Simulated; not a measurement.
# F6KPb, a composed functional: a self-consistent calculation at fixed positions

Program: an electronic-structure code (development build), plane waves with its own PAW datasets. The cell is a known structure type with other elements put in, then strained and with its atoms displaced. It was generated, and needn't be a real material.

## Input

Lengths are in Å, energies in eV and positions fractional. Keys for the starting density, mixing and convergence are left out.

```yaml
crystal:
  lattice:
    - [4.891821, 0.04715, 0.011236]
    - [-0.534938, 5.149844, 0.022827]
    - [-0.577018, -0.677527, 4.844148]
  atoms:
    - { symbol: F, position: [0.329481, 0.268971, 0.867633] }
    - { symbol: F, position: [0.85714, 0.282629, 0.274803] }
    - { symbol: F, position: [0.289595, 0.842021, 0.266292] }
    - { symbol: F, position: [0.752123, 0.727835, 0.107584] }
    - { symbol: F, position: [0.759835, 0.145147, 0.737657] }
    - { symbol: F, position: [0.159021, 0.705203, 0.715551] }
    - { symbol: K, position: [0.484448, 0.504205, 0.514249] }
    - { symbol: Pb, position: [0.995147, 0.972103, 0.997831] }
kpoints:
  mp_grid: { grid: [4, 4, 4], shift: [0.0, 0.5, 0.5] }
magnetization:
  spin_polarized: false
scf:
  occupations: { method: fermi_dirac, width: 0.0126 }
  lower_state_search: "off"
hamiltonian:
  pseudopotentials: { kind: paw }
  xc:
    exchange: { pbe: { weight: 1.0, kappa: 0.796, mu: 0.1938 } }
    correlation: { pbe: { weight: 1.0, beta: 0.0332 } }
basis:
  ecutwfc: 420
```

## Result

- Free energy: -18277.4511 eV per cell, -2284.6814 eV per atom (its zero depends on the PAW datasets)
- Energy extrapolated to zero smearing: -18277.4478 eV per cell
- Valence electrons: 65
- k-points at the start of the run: 32
- Spin: not polarised

Electrons near each atom are the smooth valence density's integral over a sphere (radii in Å: F 0.96, K 1.40, Pb 1.40). The spheres may overlap, only waves up to 11 Å⁻¹ are summed, and the values aren't ionic charges.

| Atom | Electrons |
|---|---|
| F 1 | 6.54 |
| F 2 | 6.58 |
| F 3 | 6.64 |
| F 4 | 6.77 |
| F 5 | 6.64 |
| F 6 | 6.63 |
| K 7 | 7.94 |
| Pb 8 | 12.51 |

Long-wave Fourier components of the smooth valence density, as its integral over the cell times exp(-iG·r), in electrons:

| h k l | d, Å | Re | Im |
|---|---|---|---|
| 0 1 0 | 5.109 | 6.04 | 2.21 |
| 0 0 1 | 4.848 | 9.25 | 1.37 |
| 1 0 0 | 4.830 | 6.74 | 0.19 |
| 0 1 -1 | 3.776 | 7.14 | 2.02 |
| 1 -1 0 | 3.718 | 4.79 | -0.68 |
| 1 0 -1 | 3.667 | 6.03 | 3.70 |
| 1 1 0 | 3.333 | 19.2 | 3.52 |
| 0 1 1 | 3.305 | 18.3 | 1.01 |
| 1 0 1 | 3.220 | 15.6 | 1.16 |
| 1 1 -1 | 3.004 | 10.9 | 1.11 |
| 1 -1 -1 | 2.954 | 13.0 | -5.44 |
| 1 -1 1 | 2.947 | 12.1 | -2.12 |
| 0 2 0 | 2.555 | -11.2 | 0.79 |
| 1 1 1 | 2.546 | -22.6 | 3.72 |

This state isn't known to be the ground state.
